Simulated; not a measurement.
# ClF5Cs2Zr, PBE: a self-consistent calculation at fixed positions

Program: an electronic-structure code (development build), plane waves with its own PAW datasets. The cell is a crystal's, with a point defect. It was generated, and needn't be a real material.

## Input

Lengths are in Å, energies in eV and positions fractional. Keys for the starting density, mixing and convergence are left out.

```yaml
crystal:
  lattice:
    - [6.40081, 0.019065, -0.018926]
    - [-3.183894, 5.508252, -0.027946]
    - [-0.014809, -0.033799, 5.024721]
  atoms:
    - { symbol: Cl, position: [0.166115, 0.813324, 0.211896] }
    - { symbol: F, position: [0.168145, 0.342432, 0.217651] }
    - { symbol: F, position: [0.660014, 0.850435, 0.204002] }
    - { symbol: F, position: [0.815023, 0.164128, 0.778886] }
    - { symbol: F, position: [0.328447, 0.167068, 0.820317] }
    - { symbol: F, position: [0.806824, 0.680294, 0.796997] }
    - { symbol: Cs, position: [0.347025, 0.661743, 0.664601] }
    - { symbol: Cs, position: [0.663742, 0.338696, 0.323609] }
    - { symbol: Zr, position: [0.989457, 0.004583, 0.00496] }
kpoints:
  mp_grid: { grid: [3, 3, 4], shift: [0.0, 0.0, 0.5] }
magnetization:
  spin_polarized: false
scf:
  occupations: { method: fermi_dirac }
  lower_state_search: "off"
hamiltonian:
  pseudopotentials: { kind: paw }
  xc: pbe
basis:
  ecutwfc: 420
```

## Result

- Free energy: -20659.7813 eV per cell, -2295.5313 eV per atom (its zero depends on the PAW datasets)
- Energy extrapolated to zero smearing: -20659.7813 eV per cell
- Valence electrons: 72
- k-points at the start of the run: 18
- Spin: not polarised

Electrons near each atom are the smooth valence density's integral over a sphere (radii in Å: Cl 1.28, F 0.96, Cs 1.40, Zr 1.40). The spheres may overlap, only waves up to 11 Å⁻¹ are summed, and the values aren't ionic charges.

| Atom | Electrons |
|---|---|
| Cl 1 | 6.40 |
| F 2 | 6.69 |
| F 3 | 6.70 |
| F 4 | 6.68 |
| F 5 | 6.69 |
| F 6 | 6.70 |
| Cs 7 | 6.74 |
| Cs 8 | 6.72 |
| Zr 9 | 10.14 |

Long-wave Fourier components of the smooth valence density, as its integral over the cell times exp(-iG·r), in electrons:

| h k l | d, Å | Re | Im |
|---|---|---|---|
| 1 0 0 | 5.551 | 6.63 | 2.12 |
| 1 -1 0 | 5.522 | 9.94 | 3.48 |
| 0 1 0 | 5.517 | 8.84 | -0.57 |
| 0 0 1 | 5.024 | 13.5 | 0.07 |
| 1 0 -1 | 3.747 | 13.2 | 1.08 |
| 0 1 -1 | 3.740 | 9.21 | -1.95 |
| 1 -1 1 | 3.720 | 15.5 | 0.87 |
| 1 -1 -1 | 3.713 | 7.04 | -1.68 |
| 1 0 1 | 3.703 | 5.50 | -0.16 |
| 0 1 1 | 3.690 | 13.1 | 0.65 |
| 2 -1 0 | 3.200 | 2.96 | 0.78 |
| 1 1 0 | 3.197 | -0.34 | 1.39 |
| 1 -2 0 | 3.181 | 3.50 | 0.09 |
| 2 0 0 | 2.775 | -13.8 | 0.48 |

This state isn't known to be the ground state.
